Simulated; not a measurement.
# OCCl4, PBE0: a self-consistent calculation at fixed positions

Program: an electronic-structure code (development build), plane waves with its own PAW datasets. The system is an isolated atom, molecule or cluster in a periodic box.

## Input

Lengths are in Å, energies in eV and positions fractional. Keys for the starting density, mixing and convergence are left out.

```yaml
crystal:
  lattice:
    - [14.322598, 0.0, 0.0]
    - [0.0, 14.908516, 0.0]
    - [0.0, 0.0, 14.374298]
  atoms:
    - { symbol: O, position: [0.514782047, 0.455587012, 0.547222319] }
    - { symbol: C, position: [0.493136554, 0.544051976, 0.524108706] }
    - { symbol: Cl, position: [0.427051819, 0.387959466, 0.541498781] }
    - { symbol: Cl, position: [0.403830359, 0.590872877, 0.597622092] }
    - { symbol: Cl, position: [0.596169641, 0.612040534, 0.534624102] }
    - { symbol: Cl, position: [0.460160586, 0.551982246, 0.402377908] }
kpoints:
  mp_grid: { grid: [1, 1, 1], shift: [0, 0, 0] }
magnetization:
  spin_polarized: false
scf:
  occupations: { method: gaussian, width: 0.0803 }
hamiltonian:
  pseudopotentials: { kind: paw }
  xc: pbe0
basis:
  ecutwfc: 420
```

## Result

- Free energy: -5137.6679 eV per cell, -856.2780 eV per atom (its zero depends on the PAW datasets)
- Valence electrons: 38
- k-points at the start of the run: 1
- Spin: not polarised

Electrons near each atom are the smooth valence density's integral over a sphere (radii in Å: O 0.95, C 1.06, Cl 1.28). The spheres may overlap, only waves up to 11 Å⁻¹ are summed, and the values aren't ionic charges.

| Atom | Electrons |
|---|---|
| O 1 | 5.94 |
| C 2 | 4.38 |
| Cl 3 | 6.56 |
| Cl 4 | 6.32 |
| Cl 5 | 6.31 |
| Cl 6 | 6.31 |

Long-wave Fourier components of the smooth valence density, as the integral over the cell of the density times exp(-iG·r), in electrons:

| h k l | d, Å | Re | Im |
|---|---|---|---|
| 0 1 0 | 14.909 | -32.0 | 5.30 |
| 0 0 1 | 14.374 | -33.7 | 5.50 |
| 1 0 0 | 14.323 | -33.6 | -4.26 |
| 0 1 1 | 10.348 | 28.0 | -8.34 |
| 0 1 -1 | 10.348 | 28.6 | -0.04 |
| 1 1 0 | 10.329 | 26.9 | -0.43 |
| 1 -1 0 | 10.329 | 29.9 | 7.78 |
| 1 0 1 | 10.146 | 30.8 | -1.22 |
| 1 0 -1 | 10.146 | 28.8 | 7.56 |
| 1 1 1 | 8.388 | -24.2 | 3.64 |
| 1 1 -1 | 8.388 | -22.7 | -2.77 |
| 1 -1 1 | 8.388 | -27.7 | -2.55 |
| 1 -1 -1 | 8.388 | -26.3 | -9.31 |
| 0 2 0 | 7.454 | 17.4 | -8.30 |

This state isn't known to be the ground state.
